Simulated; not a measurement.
# Cu4SnNb, r2SCAN: a self-consistent calculation at fixed positions

Program: an electronic-structure code (development build), plane waves with its own PAW datasets. The cell is a known structure type with other elements put in, at an estimated volume. It was generated, and needn't be a real material.

## Input

Lengths are in Å, energies in eV and positions fractional. Keys for the starting density, mixing and convergence are left out.

```yaml
crystal:
  lattice:
    - [0.0, 3.548956, 3.548956]
    - [3.548956, 0.0, 3.548956]
    - [3.548956, 3.548956, 0.0]
  atoms:
    - { symbol: Cu, position: [0.625, 0.625, 0.625] }
    - { symbol: Cu, position: [0.125, 0.625, 0.625] }
    - { symbol: Cu, position: [0.625, 0.625, 0.125] }
    - { symbol: Cu, position: [0.625, 0.125, 0.625] }
    - { symbol: Sn, position: [0.0, 0.0, 0.0] }
    - { symbol: Nb, position: [0.25, 0.25, 0.25] }
kpoints:
  mp_grid: { grid: [5, 5, 5], shift: [0.0, 0.0, 0.0] }
magnetization:
  spin_polarized: false
scf:
  occupations: { method: fermi_dirac }
  lower_state_search: "off"
hamiltonian:
  pseudopotentials: { kind: paw }
  xc: r2scan
basis:
  ecutwfc: 500
```

## Result

- Free energy: -37126.2429 eV per cell, -6187.7071 eV per atom (its zero depends on the PAW datasets)
- Energy extrapolated to zero smearing: -37126.1438 eV per cell
- Valence electrons: 103
- k-points at the start of the run: 10
- Spin: not polarised

Electrons near each atom are the smooth valence density's integral over a sphere (radii in Å: Cu 1.40, Sn 1.40, Nb 1.40). The spheres may overlap, only waves up to 11 Å⁻¹ are summed, and the values aren't ionic charges.

| Atom | Electrons |
|---|---|
| Cu 1 | 18.74 |
| Cu 2 | 18.74 |
| Cu 3 | 18.74 |
| Cu 4 | 18.74 |
| Sn 5 | 12.10 |
| Nb 6 | 10.96 |

Long-wave Fourier components of the smooth valence density, as its integral over the cell times exp(-iG·r), in electrons:

| h k l | d, Å | Re | Im |
|---|---|---|---|
| 0 1 0 | 4.098 | -12.9 | 14.2 |
| 1 0 0 | 4.098 | -12.9 | 14.2 |
| 0 0 1 | 4.098 | -12.9 | 14.2 |
| 1 1 1 | 4.098 | -12.9 | -14.2 |
| 0 1 1 | 3.549 | 1.34 | 0.00 |
| 1 0 1 | 3.549 | 1.34 | 0.00 |
| 1 1 0 | 3.549 | 1.34 | 0.00 |
| 1 -1 0 | 2.510 | 12.2 | 0.00 |
| 0 1 -1 | 2.510 | 12.2 | 0.00 |
| 1 0 -1 | 2.510 | 12.2 | 0.00 |
| 1 2 1 | 2.510 | 12.2 | 0.00 |
| 2 1 1 | 2.510 | 12.2 | 0.00 |
| 1 1 2 | 2.510 | 12.2 | 0.00 |
| 1 2 0 | 2.140 | 22.6 | 21.1 |

This state isn't known to be the ground state.
